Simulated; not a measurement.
# Pt4Na2, PBE: a self-consistent calculation at fixed positions

Program: an electronic-structure code (development build), plane waves with its own PAW datasets. The cell is strained, with displaced atoms. It was generated, and needn't be a real material.

## Input

Lengths are in Å, energies in eV and positions fractional. Keys for the starting density, mixing and convergence are left out.

```yaml
crystal:
  lattice:
    - [-0.000424, 3.877009, 3.832531]
    - [3.887952, 0.027282, 3.804825]
    - [3.845508, 3.80686, 0.069725]
  atoms:
    - { symbol: Pt, position: [0.470598, 0.501642, 0.514882] }
    - { symbol: Pt, position: [0.007388, 0.514099, 0.484916] }
    - { symbol: Pt, position: [0.489689, 0.528285, 0.001514] }
    - { symbol: Pt, position: [0.499977, 0.984837, 0.49839] }
    - { symbol: Na, position: [0.11857, 0.1561, 0.161652] }
    - { symbol: Na, position: [0.889527, 0.871163, 0.894999] }
kpoints:
  mp_grid: { grid: [4, 4, 4], shift: [0.5, 0.5, 0.5] }
magnetization:
  spin_polarized: false
scf:
  occupations: { method: fermi_dirac }
  lower_state_search: "off"
hamiltonian:
  pseudopotentials: { kind: paw }
  xc: pbe
basis:
  ecutwfc: 420
```

## Result

- Free energy: -53066.7101 eV per cell, -8844.4517 eV per atom (its zero depends on the PAW datasets)
- Energy extrapolated to zero smearing: -53066.6609 eV per cell
- Valence electrons: 90
- k-points at the start of the run: 32
- Spin: not polarised

Electrons near each atom are the smooth valence density's integral over a sphere (radii in Å: Pt 1.40, Na 1.40). The spheres may overlap, only waves up to 11 Å⁻¹ are summed, and the values aren't ionic charges.

| Atom | Electrons |
|---|---|
| Pt 1 | 16.98 |
| Pt 2 | 17.01 |
| Pt 3 | 17.03 |
| Pt 4 | 17.00 |
| Na 5 | 8.37 |
| Na 6 | 8.36 |

Long-wave Fourier components of the smooth valence density, as its integral over the cell times exp(-iG·r), in electrons:

| h k l | d, Å | Re | Im |
|---|---|---|---|
| 1 0 0 | 4.455 | -16.5 | -4.47 |
| 1 1 1 | 4.455 | 16.9 | 1.43 |
| 0 1 0 | 4.412 | -18.4 | 4.40 |
| 0 0 1 | 4.347 | -17.8 | -2.10 |
| 0 1 1 | 3.867 | -2.03 | 0.40 |
| 1 0 1 | 3.827 | 0.17 | -0.06 |
| 1 1 0 | 3.783 | -0.75 | 1.37 |
| 1 -1 0 | 2.736 | 12.0 | 5.59 |
| 2 1 1 | 2.726 | -12.2 | 5.21 |
| 1 2 1 | 2.719 | -11.1 | 11.4 |
| 1 1 2 | 2.705 | -11.1 | 2.63 |
| 1 0 -1 | 2.689 | 12.0 | 5.13 |
| 0 1 -1 | 2.656 | 12.3 | 0.96 |
| 0 2 1 | 2.334 | -26.2 | 0.56 |

This state isn't known to be the ground state.
